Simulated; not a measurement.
# I6Sc2, PBE: a self-consistent calculation at fixed positions

Program: an electronic-structure code (development build), plane waves with its own PAW datasets. The cell is a known structure type with other elements put in, then strained and with its atoms displaced. It was generated, and needn't be a real material.

## Input

Lengths are in Å, energies in eV and positions fractional. Keys for the starting density, mixing and convergence are left out.

```yaml
crystal:
  lattice:
    - [3.70191, 6.378924, -0.061534]
    - [-3.74599, 6.404373, -0.017082]
    - [-0.026573, -4.303237, 6.898064]
  atoms:
    - { symbol: I, position: [0.112118, 0.400717, 0.267363] }
    - { symbol: I, position: [0.751406, 0.093601, 0.296005] }
    - { symbol: I, position: [0.407419, 0.77662, 0.2923] }
    - { symbol: I, position: [0.923607, 0.577714, 0.728163] }
    - { symbol: I, position: [0.264119, 0.916974, 0.771854] }
    - { symbol: I, position: [0.568966, 0.238936, 0.755638] }
    - { symbol: Sc, position: [0.359403, 0.371474, 0.010213] }
    - { symbol: Sc, position: [0.626641, 0.728571, 0.996892] }
kpoints:
  mp_grid: { grid: [3, 3, 3], shift: [0.0, 0.0, 0.0] }
magnetization:
  spin_polarized: false
scf:
  occupations: { method: fermi_dirac }
  lower_state_search: "off"
hamiltonian:
  pseudopotentials: { kind: paw }
  xc: pbe
basis:
  ecutwfc: 420
```

## Result

- Free energy: -49357.4282 eV per cell, -6169.6785 eV per atom (its zero depends on the PAW datasets)
- Energy extrapolated to zero smearing: -49357.4277 eV per cell
- Valence electrons: 124
- k-points at the start of the run: 14
- Spin: not polarised

Electrons near each atom are the smooth valence density's integral over a sphere (radii in Å: I 1.40, Sc 1.40). The spheres may overlap, only waves up to 11 Å⁻¹ are summed, and the values aren't ionic charges.

| Atom | Electrons |
|---|---|
| I 1 | 15.05 |
| I 2 | 15.07 |
| I 3 | 15.06 |
| I 4 | 15.05 |
| I 5 | 15.14 |
| I 6 | 15.11 |
| Sc 7 | 9.28 |
| Sc 8 | 9.32 |

Long-wave Fourier components of the smooth valence density, as its integral over the cell times exp(-iG·r), in electrons:

| h k l | d, Å | Re | Im |
|---|---|---|---|
| 0 0 1 | 6.871 | 9.49 | 0.38 |
| 0 1 0 | 6.167 | -4.09 | -0.28 |
| 1 1 -1 | 6.126 | -5.85 | 2.75 |
| 1 0 0 | 6.097 | -14.6 | -5.18 |
| 1 0 -1 | 5.487 | -9.98 | -3.26 |
| 0 1 -1 | 5.460 | -4.03 | 2.41 |
| 1 1 0 | 5.402 | -10.1 | 2.25 |
| 1 1 -2 | 4.036 | -4.30 | -7.83 |
| 0 1 1 | 4.035 | -7.50 | 0.24 |
| 1 0 1 | 3.986 | -12.2 | -4.44 |
| 1 -1 0 | 3.724 | -23.7 | 5.27 |
| 1 2 -1 | 3.709 | -23.7 | -10.3 |
| 2 1 -1 | 3.687 | -19.1 | -4.71 |
| 1 0 -2 | 3.495 | -9.81 | 10.1 |

This state isn't known to be the ground state.
